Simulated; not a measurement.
# Cu2Sc2O4, r2SCAN +U: a self-consistent calculation at fixed positions

Program: an electronic-structure code (development build), plane waves with its own PAW datasets. The cell matches entry 4000158 of the Crystallography Open Database, at 1.002 times its volume per atom.

## Input

Lengths are in Å, energies in eV and positions fractional. Keys for the starting density, mixing and convergence are left out.

```yaml
crystal:
  lattice:
    - [3.21779074, 0.0, 0.0]
    - [-1.6089454, 2.78677767, 0.0]
    - [0.0, 0.0, 11.41364243]
  atoms:
    - { symbol: Cu, position: [0.3333, 0.6667, 0.25] }
    - { symbol: Cu, position: [0.6666, 0.3333, 0.75] }
    - { symbol: Sc, position: [0.0, 0.0, 0.0] }
    - { symbol: Sc, position: [0.0, 0.0, 0.5] }
    - { symbol: O, position: [0.3333, 0.6667, 0.08943] }
    - { symbol: O, position: [0.6666, 0.3333, 0.58943] }
    - { symbol: O, position: [0.3333, 0.6667, 0.41057] }
    - { symbol: O, position: [0.6667, 0.3334, 0.91057] }
kpoints:
  mp_grid: { grid: [6, 6, 2], shift: [0.0, 0.0, 0.0] }
magnetization:
  spin_polarized: true
scf:
  occupations: { method: fermi_dirac, width: 0.0304 }
hamiltonian:
  pseudopotentials: { kind: paw }
  xc: r2scan
  hubbard:
    projectors: all-electron-ortho-atomic
    sites: [{ species: Cu, l: d, u_eff: 2.18 }]
basis:
  ecutwfc: 500
```

## Result

- Free energy: -19827.7392 eV per cell, -2478.4674 eV per atom (its zero depends on the PAW datasets)
- Energy extrapolated to zero smearing: -19827.7392 eV per cell
- Valence electrons: 84
- k-points at the start of the run: 40
- Spin: collinear, with every site's spin moment under 0.01 μB

Electrons near each atom are the smooth valence density's integral over a sphere (radii in Å: Cu 1.40, Sc 1.40, O 0.95). The spheres may overlap, only waves up to 11 Å⁻¹ are summed, and the values aren't ionic charges.

| Atom | Electrons |
|---|---|
| Cu 1 | 19.01 |
| Cu 2 | 19.01 |
| Sc 3 | 9.91 |
| Sc 4 | 9.91 |
| O 5 | 5.82 |
| O 6 | 5.81 |
| O 7 | 5.81 |
| O 8 | 5.82 |

Long-wave Fourier components of the smooth valence density, as its integral over the cell times exp(-iG·r), in electrons:

| h k l | d, Å | Re | Im |
|---|---|---|---|
| 0 0 2 | 5.707 | -7.14 | 0.00 |
| 0 0 4 | 2.853 | 29.7 | 0.00 |
| 0 1 0 | 2.787 | -11.0 | 0.00 |
| 1 -1 0 | 2.787 | -11.0 | -0.01 |
| 1 0 0 | 2.787 | -11.0 | -0.01 |
| 0 1 1 | 2.707 | 31.8 | 0.00 |
| 0 1 -1 | 2.707 | -31.8 | 0.00 |
| 1 -1 1 | 2.707 | 31.8 | 0.01 |
| 1 -1 -1 | 2.707 | -31.8 | -0.01 |
| 1 0 1 | 2.707 | -31.8 | -0.01 |
| 1 0 -1 | 2.707 | 31.8 | 0.01 |
| 0 1 2 | 2.504 | 20.5 | 0.00 |
| 0 1 -2 | 2.504 | 20.5 | 0.00 |
| 1 -1 2 | 2.504 | 20.5 | 0.00 |

This state isn't known to be the ground state.
